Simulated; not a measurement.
# Y2Ge2K2S8, RPBE: a self-consistent calculation at fixed positions

Program: an electronic-structure code (development build), plane waves with its own PAW datasets. The cell is a known structure type with other elements put in, at an estimated volume, with no exact symmetry. It was generated, and needn't be a real material.

## Input

Lengths are in Å, energies in eV and positions fractional. Keys for the starting density, mixing and convergence are left out.

```yaml
crystal:
  lattice:
    - [6.36163956, 0.1579908, 0.05560166]
    - [0.16322587, 6.63943872, 0.06235963]
    - [-2.57286419, 0.01122359, 8.32363895]
  atoms:
    - { symbol: "Y", position: [0.229878, 0.467421, 0.551336] }
    - { symbol: "Y", position: [0.77854, 0.983938, 0.450259] }
    - { symbol: Ge, position: [0.784646, 0.521617, 0.681372] }
    - { symbol: Ge, position: [0.213297, 0.014991, 0.326123] }
    - { symbol: K, position: [0.276467, 0.504761, 0.069947] }
    - { symbol: K, position: [0.730307, 0.002093, 0.927598] }
    - { symbol: S, position: [0.5876, 0.516117, 0.844145] }
    - { symbol: S, position: [0.414027, 0.027667, 0.1495] }
    - { symbol: S, position: [0.033792, 0.759396, 0.715521] }
    - { symbol: S, position: [0.978893, 0.25624, 0.279895] }
    - { symbol: S, position: [0.998998, 0.235954, 0.708323] }
    - { symbol: S, position: [0.017856, 0.741599, 0.298462] }
    - { symbol: S, position: [0.557508, 0.581354, 0.42348] }
    - { symbol: S, position: [0.435352, 0.067061, 0.574319] }
kpoints:
  mp_grid: { grid: [3, 3, 2], shift: [0.5, 0.0, 0.0] }
magnetization:
  spin_polarized: false
scf:
  occupations: { method: gaussian, width: 0.0161 }
  lower_state_search: "off"
hamiltonian:
  pseudopotentials: { kind: paw }
  xc: rpbe
basis:
  ecutwfc: 420
```

## Result

- Free energy: -26657.8757 eV per cell, -1904.1340 eV per atom (its zero depends on the PAW datasets)
- Energy extrapolated to zero smearing: -26657.8757 eV per cell
- Valence electrons: 116
- k-points at the start of the run: 10
- Spin: not polarised

Electrons near each atom are the smooth valence density's integral over a sphere (radii in Å: Y 1.40, Ge 1.40, K 1.40, S 1.32). The spheres may overlap, only waves up to 11 Å⁻¹ are summed, and the values aren't ionic charges.

| Atom | Electrons |
|---|---|
| Y 1 | 8.76 |
| Y 2 | 8.76 |
| Ge 3 | 13.37 |
| Ge 4 | 13.51 |
| K 5 | 7.82 |
| K 6 | 7.81 |
| S 7 | 5.42 |
| S 8 | 5.33 |
| S 9 | 5.41 |
| S 10 | 5.52 |
| S 11 | 5.41 |
| S 12 | 5.44 |
| S 13 | 5.35 |
| S 14 | 5.42 |

Long-wave Fourier components of the smooth valence density, as the integral over the cell of the density times exp(-iG·r), in electrons:

| h k l | d, Å | Re | Im |
|---|---|---|---|
| 0 0 1 | 8.345 | -23.9 | 0.55 |
| 0 1 0 | 6.633 | 0.66 | -0.23 |
| 1 0 0 | 6.088 | 7.87 | -1.09 |
| 1 0 -1 | 5.771 | 15.8 | 0.94 |
| 0 1 1 | 5.238 | -1.70 | -23.1 |
| 0 1 -1 | 5.147 | 0.10 | 22.7 |
| 1 1 0 | 4.607 | -3.66 | -1.98 |
| 1 1 -1 | 4.436 | 4.56 | 11.0 |
| 1 -1 0 | 4.372 | 5.51 | -1.77 |
| 1 0 1 | 4.358 | -29.3 | 0.77 |
| 1 -1 -1 | 4.275 | -5.71 | 9.30 |
| 0 0 2 | 4.172 | -6.56 | 0.65 |
| 1 0 -2 | 4.023 | -10.7 | -1.37 |
| 1 1 1 | 3.723 | 2.34 | 4.74 |

This state isn't known to be the ground state.
